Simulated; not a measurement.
# La3Ga, r2SCAN: a self-consistent calculation at fixed positions

Program: an electronic-structure code (development build), plane waves with its own PAW datasets. The cell matches entry 1523110 of the Crystallography Open Database, at 0.978 times its volume per atom.

## Input

Lengths are in Å, energies in eV and positions fractional. Keys for the starting density, mixing and convergence are left out.

```yaml
crystal:
  lattice:
    - [5.618205, 0.0, 0.0]
    - [0.0, 5.618205, 0.0]
    - [0.0, 0.0, 5.618205]
  atoms:
    - { symbol: La, position: [0.0, 0.5, 0.5] }
    - { symbol: La, position: [0.5, 0.0, 0.5] }
    - { symbol: La, position: [0.5, 0.5, 0.0] }
    - { symbol: Ga, position: [0.0, 0.0, 0.0] }
kpoints:
  mp_grid: { grid: [3, 3, 3], shift: [0.0, 0.0, 0.0] }
magnetization:
  spin_polarized: false
scf:
  occupations: { method: fermi_dirac }
  lower_state_search: "off"
hamiltonian:
  pseudopotentials: { kind: paw }
  xc: r2scan
basis:
  ecutwfc: 500
```

## Result

- Free energy: -22583.8154 eV per cell, -5645.9538 eV per atom (its zero depends on the PAW datasets)
- Energy extrapolated to zero smearing: -22583.7060 eV per cell
- Valence electrons: 46
- k-points at the start of the run: 4
- Spin: not polarised

Electrons near each atom are the smooth valence density's integral over a sphere (radii in Å: La 1.40, Ga 1.40). The spheres may overlap, only waves up to 11 Å⁻¹ are summed, and the values aren't ionic charges.

| Atom | Electrons |
|---|---|
| La 1 | 8.09 |
| La 2 | 8.09 |
| La 3 | 8.09 |
| Ga 4 | 11.56 |

Long-wave Fourier components of the smooth valence density, as its integral over the cell times exp(-iG·r), in electrons:

| h k l | d, Å | Re | Im |
|---|---|---|---|
| 0 0 1 | 5.618 | 3.73 | 0.00 |
| 0 1 0 | 5.618 | 3.73 | 0.00 |
| 1 0 0 | 5.618 | 3.73 | 0.00 |
| 0 1 1 | 3.973 | 4.76 | 0.00 |
| 0 1 -1 | 3.973 | 4.76 | 0.00 |
| 1 0 1 | 3.973 | 4.76 | 0.00 |
| 1 0 -1 | 3.973 | 4.76 | 0.00 |
| 1 1 0 | 3.973 | 4.76 | 0.00 |
| 1 -1 0 | 3.973 | 4.76 | 0.00 |
| 1 1 1 | 3.244 | 22.6 | 0.00 |
| 1 1 -1 | 3.244 | 22.6 | 0.00 |
| 1 -1 1 | 3.244 | 22.6 | 0.00 |
| 1 -1 -1 | 3.244 | 22.6 | 0.00 |
| 0 0 2 | 2.809 | 19.2 | 0.00 |

This state isn't known to be the ground state.
